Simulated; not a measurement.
# P3SiCu8Ti, r2SCAN +U: a self-consistent calculation at fixed positions

Program: an electronic-structure code (development build), plane waves with its own PAW datasets. The cell is a crystal's, with a point defect. It was generated, and needn't be a real material.

## Input

Lengths are in Å, energies in eV and positions fractional. Keys for the starting density, mixing and convergence are left out.

```yaml
crystal:
  lattice:
    - [-0.014838, 0.015393, 3.653353]
    - [4.753542, -4.8506, 1.786951]
    - [4.859819, 4.942039, -1.825947]
  atoms:
    - { symbol: P, position: [0.424186, 0.829487, 0.655762] }
    - { symbol: P, position: [0.229865, 0.335999, 0.806771] }
    - { symbol: Si, position: [0.592118, 0.207126, 0.348601] }
    - { symbol: P, position: [0.820323, 0.639052, 0.18604] }
    - { symbol: Cu, position: [0.668136, 0.580254, 0.894319] }
    - { symbol: Cu, position: [0.234615, 0.107487, 0.564991] }
    - { symbol: Cu, position: [0.338833, 0.422554, 0.109666] }
    - { symbol: Cu, position: [0.784052, 0.897656, 0.456239] }
    - { symbol: Cu, position: [0.357923, 0.629297, 0.386815] }
    - { symbol: Cu, position: [0.97201, 0.627163, 0.630642] }
    - { symbol: Cu, position: [0.64068, 0.353956, 0.629739] }
    - { symbol: Cu, position: [0.956929, 0.383784, 0.361503] }
    - { symbol: Ti, position: [0.981968, 0.005555, 0.996074] }
kpoints:
  mp_grid: { grid: [5, 3, 3], shift: [0.0, 0.5, 0.5] }
magnetization:
  spin_polarized: false
scf:
  occupations: { method: gaussian, width: 0.0284 }
  lower_state_search: "off"
hamiltonian:
  pseudopotentials: { kind: paw }
  xc: r2scan
  hubbard:
    projectors: all-electron-ortho-atomic
    sites: [{ species: Ti, l: d, u_eff: 2.05 }]
total_charge: 1
basis:
  ecutwfc: 500
```

## Result

- Free energy: -58479.9669 eV per cell, -4498.4590 eV per atom (its zero depends on the PAW datasets)
- Energy extrapolated to zero smearing: -58479.9656 eV per cell
- Valence electrons: 182
- k-points at the start of the run: 23
- Spin: not polarised

Electrons near each atom are the smooth valence density's integral over a sphere (radii in Å: P 1.39, Si 1.40, Cu 1.40, Ti 1.40). The spheres may overlap, only waves up to 11 Å⁻¹ are summed, and the values aren't ionic charges.

| Atom | Electrons |
|---|---|
| P 1 | 5.29 |
| P 2 | 5.11 |
| Si 3 | 4.23 |
| P 4 | 5.34 |
| Cu 5 | 19.09 |
| Cu 6 | 19.44 |
| Cu 7 | 19.24 |
| Cu 8 | 19.17 |
| Cu 9 | 19.34 |
| Cu 10 | 19.31 |
| Cu 11 | 19.45 |
| Cu 12 | 19.54 |
| Ti 13 | 10.14 |

Eigenvalues of the Hubbard occupation matrices (for one spin):

- Ti 13 3d: 0.08 0.12 0.14 0.17 0.77

Long-wave Fourier components of the smooth valence density, as its integral over the cell times exp(-iG·r), in electrons:

| h k l | d, Å | Re | Im |
|---|---|---|---|
| 0 0 1 | 6.930 | -45.9 | 3.82 |
| 0 1 0 | 6.801 | -43.6 | -0.69 |
| 0 1 -1 | 4.903 | -7.59 | -5.91 |
| 0 1 1 | 4.806 | -11.9 | 3.06 |
| 0 0 2 | 3.465 | 31.3 | -4.15 |
| 1 0 0 | 3.433 | 5.25 | 7.33 |
| 1 0 -1 | 3.424 | 3.55 | -0.58 |
| 1 1 -1 | 3.414 | -1.37 | 4.17 |
| 1 1 0 | 3.405 | 0.17 | -1.04 |
| 0 2 0 | 3.400 | 24.7 | -0.79 |
| 0 1 -2 | 3.113 | 45.0 | 8.11 |
| 0 2 -1 | 3.077 | -5.90 | 4.41 |
| 0 1 2 | 3.063 | -0.03 | 0.94 |
| 0 2 1 | 3.029 | 37.8 | -4.47 |

This state isn't known to be the ground state.
